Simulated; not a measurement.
# In6Tb2, r2SCAN: a self-consistent calculation at fixed positions

Program: an electronic-structure code (development build), plane waves with its own PAW datasets. The cell is strained, with displaced atoms. It was generated, and needn't be a real material.

## Input

Lengths are in Å, energies in eV and positions fractional. Keys for the starting density, mixing and convergence are left out.

```yaml
crystal:
  lattice:
    - [4.498047, 0.08477, -4.544696]
    - [-0.03488, 4.492208, -0.119651]
    - [4.544603, -0.154531, 4.591252]
  atoms:
    - { symbol: In, position: [0.234234, 0.534777, 0.754322] }
    - { symbol: In, position: [0.775833, 0.52812, 0.255139] }
    - { symbol: In, position: [0.988325, 0.982185, 0.515919] }
    - { symbol: In, position: [0.546231, 0.052638, 0.022946] }
    - { symbol: In, position: [0.267087, 0.457618, 0.234012] }
    - { symbol: In, position: [0.723493, 0.535009, 0.772417] }
    - { symbol: Tb, position: [0.014669, 0.013998, 0.006245], spin: 6.0 }
    - { symbol: Tb, position: [0.523681, 0.072974, 0.552139], spin: -6.0 }
kpoints:
  mp_grid: { grid: [3, 4, 3], shift: [0.0, 0.0, 0.5] }
magnetization:
  spin_polarized: true
scf:
  occupations: { method: gaussian, width: 0.0469 }
hamiltonian:
  pseudopotentials: { kind: paw }
  xc: r2scan
basis:
  ecutwfc: 500
```

## Result

- Free energy: -53587.4401 eV per cell, -6698.4300 eV per atom (its zero depends on the PAW datasets)
- Energy extrapolated to zero smearing: -53587.4386 eV per cell
- Valence electrons: 116
- k-points at the start of the run: 19
- Spin: collinear
- Total spin moment of the cell: about 0.0 μB

Electrons near each atom are the smooth valence density's integral over a sphere (radii in Å: In 1.40, Tb 1.40). The spheres may overlap, only waves up to 11 Å⁻¹ are summed, and the values aren't ionic charges. The spin moments are the program's own, from other spheres that don't overlap.

| Atom | Electrons | Spin moment, μB |
|---|---|---|
| In 1 | 11.57 | 0.00 |
| In 2 | 11.56 | 0.00 |
| In 3 | 11.55 | 0.00 |
| In 4 | 11.62 | -0.01 |
| In 5 | 11.54 | 0.00 |
| In 6 | 11.64 | 0.00 |
| Tb 7 | 16.86 | 6.07 |
| Tb 8 | 16.85 | -6.04 |

Long-wave Fourier components of the smooth valence density, as its integral over the cell times exp(-iG·r), in electrons:

| h k l | d, Å | Re | Im |
|---|---|---|---|
| 0 0 1 | 6.454 | 3.48 | 4.20 |
| 1 0 0 | 6.392 | 0.42 | 4.82 |
| 1 0 -1 | 4.563 | 9.13 | 2.59 |
| 1 0 1 | 4.521 | 8.55 | -5.67 |
| 0 1 0 | 4.487 | 8.35 | -6.50 |
| 0 1 -1 | 3.770 | 2.78 | -2.41 |
| 1 1 0 | 3.719 | -0.08 | 12.4 |
| 1 -1 0 | 3.628 | 4.55 | -5.15 |
| 0 1 1 | 3.604 | -3.72 | 3.59 |
| 1 1 -1 | 3.287 | 8.45 | -8.09 |
| 0 0 2 | 3.227 | 5.51 | -10.7 |
| 1 -1 1 | 3.209 | 7.93 | -1.17 |
| 2 0 0 | 3.196 | 7.00 | -8.87 |
| 1 1 1 | 3.161 | 5.16 | -2.81 |

This state isn't known to be the ground state. An open f shell has many self-consistent states, and a run often ends in a higher one.
